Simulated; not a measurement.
# Ba2SrOsF6, a composed functional: a self-consistent calculation at fixed positions

Program: an electronic-structure code (development build), plane waves with its own PAW datasets. The cell is a known structure type with other elements put in, at an estimated volume. It was generated, and needn't be a real material.

## Input

Lengths are in Å, energies in eV and positions fractional. Keys for the starting density, mixing and convergence are left out.

```yaml
crystal:
  lattice:
    - [0.0, 4.34918242, 4.34918242]
    - [4.34918242, 0.0, 4.34918242]
    - [4.34918242, 4.34918242, 0.0]
  atoms:
    - { symbol: Ba, position: [0.25, 0.25, 0.25] }
    - { symbol: Ba, position: [0.75, 0.75, 0.75] }
    - { symbol: Sr, position: [0.5, 0.5, 0.5] }
    - { symbol: Os, position: [0.0, 0.0, 0.0] }
    - { symbol: F, position: [0.767, 0.233, 0.233] }
    - { symbol: F, position: [0.233, 0.767, 0.233] }
    - { symbol: F, position: [0.233, 0.767, 0.767] }
    - { symbol: F, position: [0.767, 0.233, 0.767] }
    - { symbol: F, position: [0.233, 0.233, 0.767] }
    - { symbol: F, position: [0.767, 0.767, 0.233] }
kpoints:
  mp_grid: { grid: [4, 4, 4], shift: [0.0, 0.0, 0.0] }
magnetization:
  spin_polarized: false
scf:
  occupations: { method: fermi_dirac, width: 0.0181 }
  lower_state_search: "off"
hamiltonian:
  pseudopotentials: { kind: paw }
  xc: { exchange: { rpw86: 0.9, slater: 0.1 }, correlation: pbe }
basis:
  ecutwfc: 420
```

## Result

- Free energy: -31811.1156 eV per cell, -3181.1116 eV per atom (its zero depends on the PAW datasets)
- Energy extrapolated to zero smearing: -31811.1133 eV per cell
- Valence electrons: 88
- k-points at the start of the run: 8
- Spin: not polarised

Electrons near each atom are the smooth valence density's integral over a sphere (radii in Å: Ba 1.40, Sr 1.40, Os 1.40, F 0.96). The spheres may overlap, only waves up to 11 Å⁻¹ are summed, and the values aren't ionic charges.

| Atom | Electrons |
|---|---|
| Ba 1 | 7.38 |
| Ba 2 | 7.38 |
| Sr 3 | 8.28 |
| Os 4 | 15.28 |
| F 5 | 6.74 |
| F 6 | 6.74 |
| F 7 | 6.74 |
| F 8 | 6.74 |
| F 9 | 6.74 |
| F 10 | 6.74 |

Long-wave Fourier components of the smooth valence density, as its integral over the cell times exp(-iG·r), in electrons:

| h k l | d, Å | Re | Im |
|---|---|---|---|
| 0 0 1 | 5.022 | 9.76 | 0.00 |
| 0 1 0 | 5.022 | 9.76 | 0.00 |
| 1 0 0 | 5.022 | 9.76 | 0.00 |
| 1 1 1 | 5.022 | 9.76 | 0.00 |
| 0 1 1 | 4.349 | 20.0 | 0.00 |
| 1 0 1 | 4.349 | 20.0 | 0.00 |
| 1 1 0 | 4.349 | 20.0 | 0.00 |
| 1 2 1 | 3.075 | 10.6 | 0.00 |
| 2 1 1 | 3.075 | 10.6 | 0.00 |
| 0 1 -1 | 3.075 | 10.6 | 0.00 |
| 1 0 -1 | 3.075 | 10.6 | 0.00 |
| 1 1 2 | 3.075 | 10.6 | 0.00 |
| 1 -1 0 | 3.075 | 10.6 | 0.00 |
| 0 1 2 | 2.623 | 2.90 | 0.00 |

This state isn't known to be the ground state.
